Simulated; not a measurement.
# Yb4Ru4Pt4, PBE: a self-consistent calculation at fixed positions

Program: an electronic-structure code (development build), plane waves with its own PAW datasets. The cell is a known structure type with other elements put in, at an estimated volume. It was generated, and needn't be a real material.

## Input

Lengths are in Å, energies in eV and positions fractional. Keys for the starting density, mixing and convergence are left out.

```yaml
crystal:
  lattice:
    - [6.867393, 0.0, 0.0]
    - [0.0, 4.110962, 0.0]
    - [0.0, 0.0, 7.499753]
  atoms:
    - { symbol: Yb, position: [0.0177, 0.25, 0.6959] }
    - { symbol: Yb, position: [0.4823, 0.75, 0.1959] }
    - { symbol: Yb, position: [0.5177, 0.25, 0.8041] }
    - { symbol: Yb, position: [0.9823, 0.75, 0.3041] }
    - { symbol: Ru, position: [0.2595, 0.25, 0.3905] }
    - { symbol: Ru, position: [0.2405, 0.75, 0.8905] }
    - { symbol: Ru, position: [0.7595, 0.25, 0.1095] }
    - { symbol: Ru, position: [0.7405, 0.75, 0.6095] }
    - { symbol: Pt, position: [0.1454, 0.25, 0.0647] }
    - { symbol: Pt, position: [0.3546, 0.75, 0.5647] }
    - { symbol: Pt, position: [0.6454, 0.25, 0.4353] }
    - { symbol: Pt, position: [0.8546, 0.75, 0.9353] }
kpoints:
  mp_grid: { grid: [3, 5, 3], shift: [0.0, 0.5, 0.0] }
magnetization:
  spin_polarized: false
scf:
  occupations: { method: fermi_dirac, width: 0.1111 }
  lower_state_search: "off"
hamiltonian:
  pseudopotentials: { kind: paw }
  xc: pbe
basis:
  ecutwfc: 420
```

## Result

- Free energy: -128788.7026 eV per cell, -10732.3919 eV per atom (its zero depends on the PAW datasets)
- Energy extrapolated to zero smearing: -128788.1603 eV per cell
- Valence electrons: 232
- k-points at the start of the run: 12
- Spin: not polarised

Electrons near each atom are the smooth valence density's integral over a sphere (radii in Å: Yb 1.40, Ru 1.40, Pt 1.40). The spheres may overlap, only waves up to 11 Å⁻¹ are summed, and the values aren't ionic charges.

| Atom | Electrons |
|---|---|
| Yb 1 | 22.24 |
| Yb 2 | 22.24 |
| Yb 3 | 22.24 |
| Yb 4 | 22.24 |
| Ru 5 | 15.38 |
| Ru 6 | 15.38 |
| Ru 7 | 15.38 |
| Ru 8 | 15.38 |
| Pt 9 | 17.21 |
| Pt 10 | 17.21 |
| Pt 11 | 17.21 |
| Pt 12 | 17.21 |

Long-wave Fourier components of the smooth valence density, as its integral over the cell times exp(-iG·r), in electrons:

| h k l | d, Å | Re | Im |
|---|---|---|---|
| 1 0 1 | 5.065 | 8.63 | 0.00 |
| 1 0 -1 | 5.065 | 8.63 | 0.00 |
| 0 0 2 | 3.750 | -13.1 | 0.00 |
| 0 1 1 | 3.605 | 20.0 | 0.00 |
| 0 1 -1 | 3.605 | -20.0 | 0.00 |
| 2 0 0 | 3.434 | 13.8 | 0.00 |
| 1 0 2 | 3.291 | 9.13 | 0.00 |
| 1 0 -2 | 3.291 | -9.13 | 0.00 |
| 1 1 1 | 3.192 | 0.70 | 0.00 |
| 1 1 -1 | 3.192 | 0.70 | 0.00 |
| 1 -1 1 | 3.192 | -0.70 | 0.00 |
| 1 -1 -1 | 3.192 | -0.70 | 0.00 |
| 2 0 1 | 3.122 | -0.10 | 0.00 |
| 2 0 -1 | 3.122 | 0.10 | 0.00 |

This state isn't known to be the ground state.
